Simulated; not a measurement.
# BrZr, HSE06 with spin-orbit coupling: a self-consistent calculation at fixed positions

Program: an electronic-structure code (development build), plane waves with its own PAW datasets. The cell is a known structure type with other elements put in, then strained and with its atoms displaced. It was generated, and needn't be a real material.

## Input

Lengths are in Å, energies in eV and positions fractional. Keys for the starting density, mixing and convergence are left out.

```yaml
crystal:
  lattice:
    - [3.636957, -0.001558, -0.001146]
    - [-0.001558, 3.642292, 0.014746]
    - [-0.001146, 0.014746, 3.628488]
  atoms:
    - { symbol: Br, position: [0.495206, 0.474829, 0.437757] }
    - { symbol: Zr, position: [0.987206, 0.001703, 0.969326] }
kpoints:
  mp_grid: { grid: [3, 3, 3], shift: [0, 0, 0] }
magnetization:
  noncollinear: true
  spin_orbit: true
scf:
  occupations: { method: methfessel_paxton, width: 0.1106 }
hamiltonian:
  pseudopotentials: { kind: paw_fr }
  xc: hse06
basis:
  ecutwfc: 420
```

## Result

The hybrid ran on the mesh above. Its free energy and density were then corrected to a 5×5×5 mesh, by adding the change that a PBE run showed between the two meshes.

- Free energy: -6969.0035 eV per cell, -3484.5018 eV per atom (its zero depends on the PAW datasets)
- Valence electrons: 19
- k-points at the start of the run: 14
- Spin: spinor wavefunctions, with every site's spin moment under 0.01 μB

Electrons near each atom are the smooth valence density's integral over a sphere (radii in Å: Br 1.40, Zr 1.40). The spheres may overlap, only waves up to 11 Å⁻¹ are summed, and the values aren't ionic charges.

| Atom | Electrons |
|---|---|
| Br 1 | 6.09 |
| Zr 2 | 9.82 |

Long-wave Fourier components of the smooth valence density, as its integral over the cell times exp(-iG·r), in electrons:

| h k l | d, Å | Re | Im |
|---|---|---|---|
| 0 1 0 | 3.642 | 3.45 | -0.67 |
| 1 0 0 | 3.637 | 3.38 | 0.46 |
| 0 0 1 | 3.628 | 3.52 | -0.08 |
| 0 1 1 | 2.581 | 6.42 | 1.91 |
| 1 -1 0 | 2.575 | 6.70 | 0.19 |
| 1 1 0 | 2.572 | 6.69 | 0.70 |
| 1 0 -1 | 2.570 | 6.60 | -1.23 |
| 1 0 1 | 2.568 | 6.41 | 2.10 |
| 0 1 -1 | 2.560 | 6.60 | -1.42 |
| 1 -1 -1 | 2.106 | 2.53 | 0.14 |
| 1 1 1 | 2.104 | 2.47 | 0.35 |
| 1 -1 1 | 2.094 | 2.31 | 0.69 |
| 1 1 -1 | 2.093 | 2.41 | -0.22 |
| 0 2 0 | 1.821 | 3.20 | 0.06 |

A later search on this cell and these settings reached a lower state, so the state above isn't the ground state.
